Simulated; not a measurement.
# Te4As2S4, PBE with spin-orbit coupling: a self-consistent calculation at fixed positions

Program: an electronic-structure code (development build), plane waves with its own PAW datasets. The cell is a known structure type with other elements put in, at an estimated volume. It was generated, and needn't be a real material.

## Input

Lengths are in Å, energies in eV and positions fractional. Keys for the starting density, mixing and convergence are left out.

```yaml
crystal:
  lattice:
    - [0.0, 4.051704, 0.0]
    - [5.500861, -2.025852, 0.0]
    - [-0.048264, 2.025852, -11.561162]
  atoms:
    - { symbol: Te, position: [0.9548, 0.7341, 0.8245] }
    - { symbol: Te, position: [0.0452, 0.2659, 0.1755] }
    - { symbol: Te, position: [0.8119, 0.2259, 0.6021] }
    - { symbol: Te, position: [0.1881, 0.7741, 0.3979] }
    - { symbol: As, position: [0.3942, 0.7728, 0.9844] }
    - { symbol: As, position: [0.6058, 0.2272, 0.0156] }
    - { symbol: S, position: [0.2114, 0.1852, 0.7624] }
    - { symbol: S, position: [0.7886, 0.8148, 0.2376] }
    - { symbol: S, position: [0.5937, 0.779, 0.5916] }
    - { symbol: S, position: [0.4063, 0.221, 0.4084] }
kpoints:
  mp_grid: { grid: [5, 3, 2], shift: [0.5, 0.0, 0.0] }
magnetization:
  noncollinear: true
  spin_orbit: true
scf:
  occupations: { method: fermi_dirac }
hamiltonian:
  pseudopotentials: { kind: paw_fr }
  xc: pbe
basis:
  ecutwfc: 420
```

## Result

- Free energy: -41248.9949 eV per cell, -4124.8995 eV per atom (its zero depends on the PAW datasets)
- Energy extrapolated to zero smearing: -41248.8891 eV per cell
- Valence electrons: 118
- k-points at the start of the run: 16
- Spin: spinor wavefunctions, with every site's spin moment under 0.01 μB

Electrons near each atom are the smooth valence density's integral over a sphere (radii in Å: Te 1.40, As 1.40, S 1.32). The spheres may overlap, only waves up to 11 Å⁻¹ are summed, and the values aren't ionic charges.

| Atom | Electrons |
|---|---|
| Te 1 | 13.96 |
| Te 2 | 13.96 |
| Te 3 | 13.90 |
| Te 4 | 13.90 |
| As 5 | 13.84 |
| As 6 | 13.84 |
| S 7 | 5.15 |
| S 8 | 5.15 |
| S 9 | 5.16 |
| S 10 | 5.16 |

Long-wave Fourier components of the smooth valence density, as its integral over the cell times exp(-iG·r), in electrons:

| h k l | d, Å | Re | Im |
|---|---|---|---|
| 0 0 1 | 11.561 | 9.52 | 0.00 |
| 0 0 2 | 5.781 | 11.9 | 0.00 |
| 0 1 0 | 5.501 | 10.4 | 0.00 |
| 0 1 -1 | 4.975 | 4.93 | 0.00 |
| 0 1 1 | 4.959 | -8.41 | 0.00 |
| 0 1 -2 | 3.993 | 39.7 | 0.00 |
| 0 1 2 | 3.977 | -33.2 | 0.00 |
| 0 0 3 | 3.854 | 7.05 | 0.00 |
| 1 0 0 | 3.752 | 7.44 | 0.00 |
| 1 -1 1 | 3.752 | 7.45 | 0.00 |
| 1 0 1 | 3.751 | -21.5 | 0.00 |
| 1 -1 0 | 3.751 | -21.5 | 0.00 |
| 1 0 -1 | 3.412 | 1.30 | 0.00 |
| 1 -1 2 | 3.412 | 1.30 | 0.00 |

This state isn't known to be the ground state.
